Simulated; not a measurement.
# Pd2Cd2La, PBE: a self-consistent calculation at fixed positions

Program: an electronic-structure code (development build), plane waves with its own PAW datasets. The cell is a known structure type with other elements put in, then strained and with its atoms displaced. It was generated, and needn't be a real material.

## Input

Lengths are in Å, energies in eV and positions fractional. Keys for the starting density, mixing and convergence are left out.

```yaml
crystal:
  lattice:
    - [0.012147, 4.599037, 0.006178]
    - [4.645823, 0.012147, 0.051195]
    - [2.269763, 2.298445, -5.2854]
  atoms:
    - { symbol: Pd, position: [0.74068, 0.248109, 0.514078] }
    - { symbol: Pd, position: [0.25352, 0.738549, 0.495614] }
    - { symbol: Cd, position: [0.376878, 0.391084, 0.237271] }
    - { symbol: Cd, position: [0.622313, 0.637614, 0.740354] }
    - { symbol: La, position: [0.972754, 0.005428, 0.996987] }
kpoints:
  mp_grid: { grid: [4, 4, 4], shift: [0.5, 0.0, 0.5] }
magnetization:
  spin_polarized: false
scf:
  occupations: { method: fermi_dirac }
  lower_state_search: "off"
hamiltonian:
  pseudopotentials: { kind: paw }
  xc: pbe
basis:
  ecutwfc: 420
```

## Result

- Free energy: -36706.6713 eV per cell, -7341.3343 eV per atom (its zero depends on the PAW datasets)
- Energy extrapolated to zero smearing: -36706.6138 eV per cell
- Valence electrons: 87
- k-points at the start of the run: 32
- Spin: not polarised

Electrons near each atom are the smooth valence density's integral over a sphere (radii in Å: Pd 1.40, Cd 1.40, La 1.40). The spheres may overlap, only waves up to 11 Å⁻¹ are summed, and the values aren't ionic charges.

| Atom | Electrons |
|---|---|
| Pd 1 | 17.27 |
| Pd 2 | 17.28 |
| Cd 3 | 18.94 |
| Cd 4 | 19.01 |
| La 5 | 8.08 |

Long-wave Fourier components of the smooth valence density, as its integral over the cell times exp(-iG·r), in electrons:

| h k l | d, Å | Re | Im |
|---|---|---|---|
| 0 0 1 | 5.313 | -23.2 | 1.12 |
| 0 1 0 | 4.291 | -17.6 | 1.84 |
| 1 0 0 | 4.225 | -18.2 | 0.99 |
| 0 1 1 | 4.222 | -14.0 | 0.39 |
| 1 0 1 | 4.217 | -17.0 | -0.46 |
| 1 1 1 | 3.277 | 8.03 | -0.53 |
| 1 -1 0 | 3.260 | 7.88 | 4.14 |
| 0 1 -1 | 2.847 | 20.6 | -3.10 |
| 1 1 0 | 2.811 | 26.2 | 1.75 |
| 1 0 -1 | 2.810 | 23.2 | -0.55 |
| 1 0 2 | 2.803 | 22.9 | 3.23 |
| 1 -1 1 | 2.796 | 25.5 | -0.40 |
| 0 1 2 | 2.787 | 18.0 | 0.97 |
| 1 1 2 | 2.767 | 24.9 | 0.57 |

This state isn't known to be the ground state.
